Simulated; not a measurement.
# NbCo2Sn, PBE: a self-consistent calculation at fixed positions

Program: an electronic-structure code (development build), plane waves with its own PAW datasets. The cell is a known structure type with other elements put in, at an estimated volume. It was generated, and needn't be a real material.

## Input

Lengths are in Å, energies in eV and positions fractional. Keys for the starting density, mixing and convergence are left out.

```yaml
crystal:
  lattice:
    - [0.0, 3.04121321, 3.04121321]
    - [3.04121321, 0.0, 3.04121321]
    - [3.04121321, 3.04121321, 0.0]
  atoms:
    - { symbol: Nb, position: [0.5, 0.5, 0.5], spin: 1, spin_axis: [1.0, 0.0, 0.0] }
    - { symbol: Co, position: [0.25, 0.25, 0.25], spin: 3, spin_axis: [1.0, 0.0, 0.0] }
    - { symbol: Co, position: [0.75, 0.75, 0.75], spin: 3, spin_axis: [1.0, 0.0, 0.0] }
    - { symbol: Sn, position: [0.0, 0.0, 0.0] }
kpoints:
  mp_grid: { grid: [5, 5, 5], shift: [0.0, 0.0, 0.0] }
magnetization:
  noncollinear: true
  spin_orbit: false
  spin_spiral: { q: [0.0, 0.0, 0.0] }
scf:
  occupations: { method: fermi_dirac }
hamiltonian:
  pseudopotentials: { kind: paw }
  xc: pbe
basis:
  ecutwfc: 420
```

## Result

- Free energy: -20829.2517 eV per cell, -5207.3129 eV per atom (its zero depends on the PAW datasets)
- Energy extrapolated to zero smearing: -20829.1738 eV per cell
- Valence electrons: 61
- k-points at the start of the run: 10
- Spin: spinor wavefunctions

Electrons near each atom are the smooth valence density's integral over a sphere (radii in Å: Nb 1.40, Co 1.39, Sn 1.40). The spheres may overlap, only waves up to 11 Å⁻¹ are summed, and the values aren't ionic charges. The spin moments are the program's own, under a smooth weight round each atom that overlaps its neighbours', so an atom can show some of a neighbour's spin and they needn't add up to the total. Each is in the spiral's frame at its atom.

| Atom | Electrons | Spin moment (x, y, z), μB |
|---|---|---|
| Nb 1 | 11.57 | 0.02, 0.00, 0.00 |
| Co 2 | 16.97 | 0.72, 0.00, 0.00 |
| Co 3 | 16.97 | 0.72, 0.00, 0.00 |
| Sn 4 | 12.73 | 0.01, 0.00, 0.00 |

Long-wave Fourier components of the smooth valence density, as its integral over the cell times exp(-iG·r), in electrons:

| h k l | d, Å | Re | Im |
|---|---|---|---|
| 0 0 1 | 3.512 | 1.30 | 0.00 |
| 0 1 0 | 3.512 | 1.30 | 0.00 |
| 1 0 0 | 3.512 | 1.30 | 0.00 |
| 1 1 1 | 3.512 | 1.30 | 0.00 |
| 0 1 1 | 3.041 | -10.4 | 0.00 |
| 1 0 1 | 3.041 | -10.4 | 0.00 |
| 1 1 0 | 3.041 | -10.4 | 0.00 |
| 0 1 -1 | 2.151 | 30.2 | 0.00 |
| 1 0 -1 | 2.151 | 30.2 | 0.00 |
| 1 1 2 | 2.151 | 30.2 | 0.00 |
| 1 2 1 | 2.151 | 30.2 | 0.00 |
| 1 -1 0 | 2.151 | 30.2 | 0.00 |
| 2 1 1 | 2.151 | 30.2 | 0.00 |
| 0 1 2 | 1.834 | 1.54 | 0.00 |

This state isn't known to be the ground state.
